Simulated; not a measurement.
# Os5Gd, r2SCAN +U: a self-consistent calculation at fixed positions

Program: an electronic-structure code (development build), plane waves with its own PAW datasets. The cell is a known structure type with other elements put in, at an estimated volume. It was generated, and needn't be a real material.

## Input

Lengths are in Å, energies in eV and positions fractional. Keys for the starting density, mixing and convergence are left out.

```yaml
crystal:
  lattice:
    - [5.006791, 0.0, 0.0]
    - [-2.503395, 4.336011, 0.0]
    - [0.0, 0.0, 4.117361]
  atoms:
    - { symbol: Os, position: [0.5, 0.0, 0.5] }
    - { symbol: Os, position: [0.5, 0.5, 0.5] }
    - { symbol: Os, position: [0.0, 0.5, 0.5] }
    - { symbol: Os, position: [0.3333, 0.6667, 0.0] }
    - { symbol: Os, position: [0.6666, 0.3333, 0.0] }
    - { symbol: Gd, position: [0.0, 0.0, 0.0] }
kpoints:
  mp_grid: { grid: [4, 4, 5], shift: [0.0, 0.0, 0.0] }
magnetization:
  spin_polarized: false
scf:
  occupations: { method: tetrahedron }
hamiltonian:
  pseudopotentials: { kind: paw }
  xc: r2scan
  hubbard:
    projectors: all-electron-ortho-atomic
    sites:
      - { species: Gd, l: f, u_eff: 6.37 }
      - { species: Os, l: d, u_eff: 1.29 }
basis:
  ecutwfc: 500
```

## Result

- Free energy: -66314.2133 eV per cell, -11052.3689 eV per atom (its zero depends on the PAW datasets)
- Valence electrons: 98
- k-points at the start of the run: 42 (the crystal's symmetry wasn't imposed)
- Spin: not polarised

Electrons near each atom are the smooth valence density's integral over a sphere (radii in Å: Os 1.40, Gd 1.40). The spheres may overlap, only waves up to 11 Å⁻¹ are summed, and the values aren't ionic charges.

| Atom | Electrons |
|---|---|
| Os 1 | 15.70 |
| Os 2 | 15.70 |
| Os 3 | 15.70 |
| Os 4 | 15.55 |
| Os 5 | 15.55 |
| Gd 6 | 16.23 |

Eigenvalues of the Hubbard occupation matrices (for one spin):

- Os 1 5d: 0.66 0.69 0.69 0.70 0.72
- Os 2 5d: 0.66 0.69 0.69 0.71 0.72
- Os 3 5d: 0.66 0.69 0.69 0.71 0.72
- Os 4 5d: 0.68 0.68 0.70 0.70 0.72
- Os 5 5d: 0.68 0.68 0.70 0.70 0.72
- Gd 6 4f: 0.00 0.00 0.00 0.89 0.97 0.97 0.98

Long-wave Fourier components of the smooth valence density, as its integral over the cell times exp(-iG·r), in electrons:

| h k l | d, Å | Re | Im |
|---|---|---|---|
| 0 1 0 | 4.336 | -10.4 | 0.00 |
| 1 0 0 | 4.336 | -10.5 | 0.00 |
| 1 -1 0 | 4.336 | -10.5 | 0.00 |
| 0 0 1 | 4.117 | 1.52 | 0.00 |
| 0 1 1 | 2.986 | 10.6 | 0.00 |
| 0 1 -1 | 2.986 | 10.6 | 0.00 |
| 1 0 1 | 2.986 | 10.6 | 0.00 |
| 1 0 -1 | 2.986 | 10.5 | 0.00 |
| 1 -1 1 | 2.986 | 10.6 | 0.00 |
| 1 -1 -1 | 2.986 | 10.5 | 0.00 |
| 1 1 0 | 2.503 | 16.2 | 0.00 |
| 1 -2 0 | 2.503 | 16.2 | 0.00 |
| 2 -1 0 | 2.503 | 16.2 | 0.01 |
| 0 2 0 | 2.168 | 19.2 | 0.00 |

This state isn't known to be the ground state.
